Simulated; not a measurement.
# Al4Ca, a composed functional: a self-consistent calculation at fixed positions

Program: an electronic-structure code (development build), plane waves with its own PAW datasets. The cell is a known structure type with other elements put in, at an estimated volume. It was generated, and needn't be a real material.

## Input

Lengths are in Å, energies in eV and positions fractional. Keys for the starting density, mixing and convergence are left out.

```yaml
crystal:
  lattice:
    - [0.0, 4.304429, 0.0]
    - [4.304429, 0.0, 0.0]
    - [2.152215, 2.152215, -5.369684]
  atoms:
    - { symbol: Al, position: [0.75, 0.25, 0.5] }
    - { symbol: Al, position: [0.25, 0.75, 0.5] }
    - { symbol: Al, position: [0.39572, 0.39572, 0.20856] }
    - { symbol: Al, position: [0.60428, 0.60428, 0.79144] }
    - { symbol: Ca, position: [0.0, 0.0, 0.0] }
kpoints:
  mp_grid: { grid: [5, 5, 4], shift: [0.5, 0.5, 0.0] }
magnetization:
  spin_polarized: false
scf:
  occupations: { method: methfessel_paxton, width: 0.0458 }
  lower_state_search: "off"
hamiltonian:
  pseudopotentials: { kind: paw }
  xc: { exchange: r2scan, correlation: pbe }
basis:
  ecutwfc: 500
```

## Result

- Free energy: -3984.2825 eV per cell, -796.8565 eV per atom (its zero depends on the PAW datasets)
- Energy extrapolated to zero smearing: -3984.2826 eV per cell
- Valence electrons: 22
- k-points at the start of the run: 33
- Spin: not polarised

Electrons near each atom are the smooth valence density's integral over a sphere (radii in Å: Al 1.40, Ca 1.40). The spheres may overlap, only waves up to 11 Å⁻¹ are summed, and the values aren't ionic charges.

| Atom | Electrons |
|---|---|
| Al 1 | 2.09 |
| Al 2 | 2.09 |
| Al 3 | 2.38 |
| Al 4 | 2.38 |
| Ca 5 | 8.41 |

Long-wave Fourier components of the smooth valence density, as its integral over the cell times exp(-iG·r), in electrons:

| h k l | d, Å | Re | Im |
|---|---|---|---|
| 0 0 1 | 5.370 | 5.29 | 0.00 |
| 0 1 0 | 3.995 | 4.82 | 0.00 |
| 0 1 1 | 3.995 | 4.82 | 0.00 |
| 1 0 0 | 3.995 | 4.82 | 0.00 |
| 1 0 1 | 3.995 | 4.82 | 0.00 |
| 1 -1 0 | 3.044 | 5.60 | 0.00 |
| 1 1 1 | 3.044 | 5.62 | 0.00 |
| 0 1 2 | 2.752 | 5.46 | 0.00 |
| 0 1 -1 | 2.752 | 5.46 | 0.00 |
| 1 0 2 | 2.752 | 5.46 | 0.00 |
| 1 0 -1 | 2.752 | 5.46 | 0.00 |
| 0 0 2 | 2.685 | 5.01 | 0.00 |
| 1 1 0 | 2.648 | 5.59 | 0.00 |
| 1 1 2 | 2.648 | 5.59 | 0.00 |

This state isn't known to be the ground state.
